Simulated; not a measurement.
# Ba2CoMoO6, r2SCAN: a self-consistent calculation at fixed positions

Program: an electronic-structure code (development build), plane waves with its own PAW datasets. The cell is a known structure type with other elements put in, at an estimated volume. It was generated, and needn't be a real material.

## Input

Lengths are in Å, energies in eV and positions fractional. Keys for the starting density, mixing and convergence are left out.

```yaml
crystal:
  lattice:
    - [0.0, 4.09362, 4.09362]
    - [4.09362, 0.0, 4.09362]
    - [4.09362, 4.09362, 0.0]
  atoms:
    - { symbol: Ba, position: [0.25, 0.25, 0.25] }
    - { symbol: Ba, position: [0.75, 0.75, 0.75] }
    - { symbol: Co, position: [0.5, 0.5, 0.5] }
    - { symbol: Mo, position: [0.0, 0.0, 0.0] }
    - { symbol: O, position: [0.7568, 0.2432, 0.2432] }
    - { symbol: O, position: [0.2432, 0.7568, 0.2432] }
    - { symbol: O, position: [0.2432, 0.7568, 0.7568] }
    - { symbol: O, position: [0.7568, 0.2432, 0.7568] }
    - { symbol: O, position: [0.2432, 0.2432, 0.7568] }
    - { symbol: O, position: [0.7568, 0.7568, 0.2432] }
kpoints:
  mp_grid: { grid: [4, 4, 4], shift: [0.0, 0.0, 0.0] }
magnetization:
  spin_polarized: false
scf:
  occupations: { method: fermi_dirac, width: 0.0303 }
  lower_state_search: "off"
hamiltonian:
  pseudopotentials: { kind: paw }
  xc: r2scan
basis:
  ecutwfc: 500
```

## Result

- Free energy: -25447.3985 eV per cell, -2544.7398 eV per atom (its zero depends on the PAW datasets)
- Energy extrapolated to zero smearing: -25447.3872 eV per cell
- Valence electrons: 87
- k-points at the start of the run: 8
- Spin: not polarised

Electrons near each atom are the smooth valence density's integral over a sphere (radii in Å: Ba 1.40, Co 1.39, Mo 1.40, O 0.95). The spheres may overlap, only waves up to 11 Å⁻¹ are summed, and the values aren't ionic charges.

| Atom | Electrons |
|---|---|
| Ba 1 | 7.37 |
| Ba 2 | 7.37 |
| Co 3 | 16.52 |
| Mo 4 | 13.12 |
| O 5 | 5.68 |
| O 6 | 5.68 |
| O 7 | 5.68 |
| O 8 | 5.68 |
| O 9 | 5.68 |
| O 10 | 5.68 |

Long-wave Fourier components of the smooth valence density, as its integral over the cell times exp(-iG·r), in electrons:

| h k l | d, Å | Re | Im |
|---|---|---|---|
| 0 0 1 | 4.727 | -2.88 | 0.00 |
| 0 1 0 | 4.727 | -2.88 | 0.00 |
| 1 0 0 | 4.727 | -2.88 | 0.00 |
| 1 1 1 | 4.727 | -2.88 | 0.00 |
| 0 1 1 | 4.094 | 23.4 | 0.00 |
| 1 0 1 | 4.094 | 23.4 | 0.00 |
| 1 1 0 | 4.094 | 23.4 | 0.00 |
| 0 1 -1 | 2.895 | 17.0 | 0.00 |
| 1 0 -1 | 2.895 | 17.0 | 0.00 |
| 1 1 2 | 2.895 | 17.0 | 0.00 |
| 1 2 1 | 2.895 | 17.0 | 0.00 |
| 1 -1 0 | 2.895 | 17.0 | 0.00 |
| 2 1 1 | 2.895 | 17.0 | 0.00 |
| 0 1 2 | 2.469 | -5.60 | 0.00 |

This state isn't known to be the ground state.
